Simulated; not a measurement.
# GaAs, PBE: a self-consistent calculation at fixed positions

Program: an electronic-structure code (development build), plane waves with its own PAW datasets. The cell is strained, with displaced atoms. It was generated, and needn't be a real material.

## Input

Lengths are in Å, energies in eV and positions fractional. Keys for the starting density, mixing and convergence are left out.

```yaml
crystal:
  lattice:
    - [0.001203, 2.863998, 2.846574]
    - [2.9098, -0.014003, 2.861779]
    - [2.934232, 2.903635, -0.038434]
  atoms:
    - { symbol: Ga, position: [0.009177, 0.018263, 0.017407] }
    - { symbol: As, position: [0.268261, 0.22654, 0.222659] }
kpoints:
  mp_grid: { grid: [5, 5, 5], shift: [0.0, 0.5, 0.5] }
magnetization:
  spin_polarized: false
scf:
  occupations: { method: fermi_dirac }
  lower_state_search: "off"
hamiltonian:
  pseudopotentials: { kind: paw }
  xc: pbe
basis:
  ecutwfc: 420
```

## Result

- Free energy: -8639.4538 eV per cell, -4319.7269 eV per atom (its zero depends on the PAW datasets)
- Energy extrapolated to zero smearing: -8639.4534 eV per cell
- Valence electrons: 28
- k-points at the start of the run: 63
- Spin: not polarised

Electrons near each atom are the smooth valence density's integral over a sphere (radii in Å: Ga 1.40, As 1.40). The spheres may overlap, only waves up to 11 Å⁻¹ are summed, and the values aren't ionic charges.

| Atom | Electrons |
|---|---|
| Ga 1 | 12.10 |
| As 2 | 14.18 |

Long-wave Fourier components of the smooth valence density, as its integral over the cell times exp(-iG·r), in electrons:

| h k l | d, Å | Re | Im |
|---|---|---|---|
| 0 0 1 | 3.382 | 11.4 | -11.7 |
| 0 1 0 | 3.345 | 11.1 | -11.7 |
| 1 1 1 | 3.323 | 6.98 | 7.92 |
| 1 0 0 | 3.321 | 8.29 | -11.2 |
| 0 1 1 | 2.921 | -0.69 | -5.08 |
| 1 0 1 | 2.890 | -1.05 | -2.03 |
| 1 1 0 | 2.873 | -1.06 | -1.83 |
| 1 1 2 | 2.064 | 13.4 | -0.04 |
| 0 1 -1 | 2.057 | 14.4 | -0.21 |
| 1 0 -1 | 2.057 | 14.1 | -1.69 |
| 1 -1 0 | 2.046 | 14.1 | -1.47 |
| 1 2 1 | 2.040 | 13.3 | -0.24 |
| 2 1 1 | 2.019 | 13.7 | -1.68 |
| 0 1 2 | 1.768 | 2.93 | 3.35 |

This state isn't known to be the ground state.
